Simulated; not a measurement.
# Ni5Gd, r2SCAN +U: a self-consistent calculation at fixed positions

Program: an electronic-structure code (development build), plane waves with its own PAW datasets. The cell is a known structure type with other elements put in, then strained and with its atoms displaced. It was generated, and needn't be a real material.

## Input

Lengths are in Å, energies in eV and positions fractional. Keys for the starting density, mixing and convergence are left out.

```yaml
crystal:
  lattice:
    - [5.085958, 0.095452, 0.076227]
    - [-2.460316, 4.247535, -0.046218]
    - [0.06152, -0.007553, 4.091647]
  atoms:
    - { symbol: Ni, position: [0.327607, 0.676606, 0.972514], spin: 2.0 }
    - { symbol: Ni, position: [0.653698, 0.308017, 0.993495], spin: -2.0 }
    - { symbol: Gd, position: [0.96885, 0.996205, 0.976151], spin: 7.0 }
    - { symbol: Ni, position: [0.485861, 0.998416, 0.511239], spin: -2.0 }
    - { symbol: Ni, position: [0.493947, 0.489759, 0.498975], spin: 2.0 }
    - { symbol: Ni, position: [0.988216, 0.484482, 0.515766], spin: -2.0 }
kpoints:
  mp_grid: { grid: [4, 4, 5], shift: [0.0, 0.0, 0.5] }
magnetization:
  spin_polarized: true
scf:
  occupations: { method: fermi_dirac }
hamiltonian:
  pseudopotentials: { kind: paw }
  xc: r2scan
  hubbard:
    projectors: all-electron-ortho-atomic
    sites:
      - { species: Gd, l: f, u: 5.23, j: 0.76 }
      - { species: Ni, l: d, u: 6.1, j: 0.43 }
basis:
  ecutwfc: 500
```

## Result

- Free energy: -38564.1371 eV per cell, -6427.3562 eV per atom (its zero depends on the PAW datasets)
- Energy extrapolated to zero smearing: -38564.0941 eV per cell
- Valence electrons: 108
- k-points at the start of the run: 42
- Spin: collinear
- Total spin moment of the cell: about 7.0 μB

Electrons near each atom are the smooth valence density's integral over a sphere (radii in Å: Ni 1.38, Gd 1.40). The spheres may overlap, only waves up to 11 Å⁻¹ are summed, and the values aren't ionic charges. The spin moments are the program's own, from other spheres that don't overlap.

| Atom | Electrons | Spin moment, μB |
|---|---|---|
| Ni 1 | 17.70 | 1.01 |
| Ni 2 | 17.76 | -0.94 |
| Gd 3 | 15.71 | 7.18 |
| Ni 4 | 17.78 | -0.95 |
| Ni 5 | 17.70 | 1.01 |
| Ni 6 | 17.72 | -0.96 |

Long-wave Fourier components of the smooth valence density, as its integral over the cell times exp(-iG·r), in electrons:

| h k l | d, Å | Re | Im |
|---|---|---|---|
| 1 0 0 | 4.448 | -18.7 | 0.87 |
| 1 -1 0 | 4.302 | -20.3 | 0.84 |
| 0 1 0 | 4.293 | -14.7 | -2.65 |
| 0 0 1 | 4.090 | -2.67 | 7.71 |
| 1 0 1 | 3.047 | 11.1 | 2.73 |
| 1 -1 1 | 3.006 | 6.36 | -0.05 |
| 1 0 -1 | 2.975 | 8.30 | 1.52 |
| 0 1 -1 | 2.968 | 14.3 | 1.58 |
| 0 1 1 | 2.954 | 11.3 | 1.59 |
| 1 -1 -1 | 2.924 | 9.47 | 5.07 |
| 2 -1 0 | 2.541 | 20.3 | 6.18 |
| 1 1 0 | 2.535 | 20.8 | 2.48 |
| 1 -2 0 | 2.454 | 20.1 | -0.84 |
| 2 0 0 | 2.224 | 30.7 | 6.21 |

A later search on this cell and these settings reached a lower state, so the state above isn't the ground state.
